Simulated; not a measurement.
# O2Y2S, B3LYP: a self-consistent calculation at fixed positions

Program: an electronic-structure code (development build), plane waves with its own PAW datasets. The cell is a known structure type with other elements put in, at an estimated volume. It was generated, and needn't be a real material.

## Input

Lengths are in Å, energies in eV and positions fractional. Keys for the starting density, mixing and convergence are left out.

```yaml
crystal:
  lattice:
    - [1.879343, 3.255114, 0.0]
    - [-1.879343, 3.255114, 0.0]
    - [0.0, 0.0, 6.504256]
  atoms:
    - { symbol: O, position: [0.3333, 0.3334, 0.372] }
    - { symbol: O, position: [0.6667, 0.6666, 0.628] }
    - { symbol: "Y", position: [0.6667, 0.6666, 0.268] }
    - { symbol: "Y", position: [0.3333, 0.3334, 0.732] }
    - { symbol: S, position: [0.0, 0.0, 0.0] }
kpoints:
  mp_grid: { grid: [3, 3, 2], shift: [0, 0, 0] }
magnetization:
  spin_polarized: false
scf:
  occupations: { method: fermi_dirac }
hamiltonian:
  pseudopotentials: { kind: paw }
  xc: b3lyp
basis:
  ecutwfc: 420
```

## Result

The hybrid ran on the mesh above. Its free energy and density were then corrected to a 6×6×3 mesh, by adding the change that a BLYP run showed between the two meshes.

- Free energy: -9778.3012 eV per cell, -1955.6602 eV per atom (its zero depends on the PAW datasets)
- Valence electrons: 40
- k-points at the start of the run: 8
- Spin: not polarised

Electrons near each atom are the smooth valence density's integral over a sphere (radii in Å: O 0.95, Y 1.40, S 1.32). The spheres may overlap, only waves up to 11 Å⁻¹ are summed, and the values aren't ionic charges.

| Atom | Electrons |
|---|---|
| O 1 | 5.77 |
| O 2 | 5.77 |
| Y 3 | 8.95 |
| Y 4 | 8.95 |
| S 5 | 5.61 |

Long-wave Fourier components of the smooth valence density, as its integral over the cell times exp(-iG·r), in electrons:

| h k l | d, Å | Re | Im |
|---|---|---|---|
| 0 0 1 | 6.504 | -4.89 | 0.00 |
| 0 1 0 | 3.255 | -7.52 | 0.00 |
| 1 1 0 | 3.255 | -7.52 | 0.00 |
| 1 0 0 | 3.255 | -7.52 | 0.00 |
| 0 0 2 | 3.252 | -8.44 | 0.00 |
| 0 1 1 | 2.911 | 9.46 | 0.00 |
| 0 1 -1 | 2.911 | 3.29 | 0.00 |
| 1 0 1 | 2.911 | 9.44 | 0.00 |
| 1 0 -1 | 2.911 | 3.28 | 0.00 |
| 1 1 1 | 2.911 | 3.28 | 0.00 |
| 1 1 -1 | 2.911 | 9.44 | 0.00 |
| 0 1 2 | 2.301 | 10.1 | 0.00 |
| 0 1 -2 | 2.301 | 0.29 | 0.00 |
| 1 0 2 | 2.301 | 10.1 | 0.00 |

This state isn't known to be the ground state.
